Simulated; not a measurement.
# Cd4Zr6Te2, BLYP with spin-orbit coupling: a self-consistent calculation at fixed positions

Program: an electronic-structure code (development build), plane waves with its own PAW datasets. The cell is a known structure type with other elements put in, at an estimated volume. It was generated, and needn't be a real material.

## Input

Lengths are in Å, energies in eV and positions fractional. Keys for the starting density, mixing and convergence are left out.

```yaml
crystal:
  lattice:
    - [3.391596, 5.783663, 0.0]
    - [3.391596, -5.783663, 0.0]
    - [3.18299, 0.0, -7.003867]
  atoms:
    - { symbol: Cd, position: [0.4844, 0.9346, 0.8692] }
    - { symbol: Cd, position: [0.9346, 0.4844, 0.3692] }
    - { symbol: Zr, position: [0.8171, 0.0569, 0.5557] }
    - { symbol: Zr, position: [0.0569, 0.8171, 0.0557] }
    - { symbol: Cd, position: [0.1506, 0.276, 0.906] }
    - { symbol: Cd, position: [0.276, 0.1506, 0.406] }
    - { symbol: Te, position: [0.6013, 0.7987, 0.4] }
    - { symbol: Te, position: [0.7987, 0.6013, 0.9] }
    - { symbol: Zr, position: [0.7449, 0.2205, 0.0309] }
    - { symbol: Zr, position: [0.2205, 0.7449, 0.5309] }
    - { symbol: Zr, position: [0.5036, 0.4138, 0.5972] }
    - { symbol: Zr, position: [0.4138, 0.5036, 0.0972] }
kpoints:
  mp_grid: { grid: [4, 4, 3], shift: [0.0, 0.0, 0.0] }
magnetization:
  noncollinear: true
  spin_orbit: true
scf:
  occupations: { method: fermi_dirac, width: 0.0157 }
hamiltonian:
  pseudopotentials: { kind: paw_fr }
  xc: blyp
basis:
  ecutwfc: 420
```

## Result

- Free energy: -72260.8109 eV per cell, -6021.7342 eV per atom (its zero depends on the PAW datasets)
- Energy extrapolated to zero smearing: -72260.8090 eV per cell
- Valence electrons: 184
- k-points at the start of the run: 17
- Spin: spinor wavefunctions, with every site's spin moment under 0.01 μB

Electrons near each atom are the smooth valence density's integral over a sphere (radii in Å: Cd 1.40, Zr 1.40, Te 1.40). The spheres may overlap, only waves up to 11 Å⁻¹ are summed, and the values aren't ionic charges.

| Atom | Electrons |
|---|---|
| Cd 1 | 19.22 |
| Cd 2 | 19.22 |
| Zr 3 | 10.40 |
| Zr 4 | 10.40 |
| Cd 5 | 19.24 |
| Cd 6 | 19.24 |
| Te 7 | 14.93 |
| Te 8 | 14.93 |
| Zr 9 | 10.38 |
| Zr 10 | 10.38 |
| Zr 11 | 10.35 |
| Zr 12 | 10.35 |

Long-wave Fourier components of the smooth valence density, as its integral over the cell times exp(-iG·r), in electrons:

| h k l | d, Å | Re | Im |
|---|---|---|---|
| 1 -1 0 | 5.784 | -1.51 | 0.00 |
| 0 1 0 | 5.448 | -4.08 | -4.83 |
| 1 0 0 | 5.448 | -4.08 | -4.83 |
| 0 1 1 | 5.349 | -2.21 | 7.20 |
| 1 0 1 | 5.349 | 2.21 | -7.20 |
| 1 -1 1 | 4.460 | -6.99 | 1.58 |
| 1 -1 -1 | 4.460 | 6.99 | 1.58 |
| 0 1 -1 | 3.696 | -3.43 | -12.1 |
| 1 0 -1 | 3.696 | 3.43 | 12.1 |
| 0 1 2 | 3.604 | 8.36 | 2.12 |
| 1 0 2 | 3.604 | 8.36 | 2.12 |
| 0 0 2 | 3.502 | 44.4 | 49.8 |
| 1 -2 0 | 3.271 | -11.5 | 34.2 |
| 2 -1 0 | 3.271 | -11.5 | -34.2 |

This state isn't known to be the ground state.
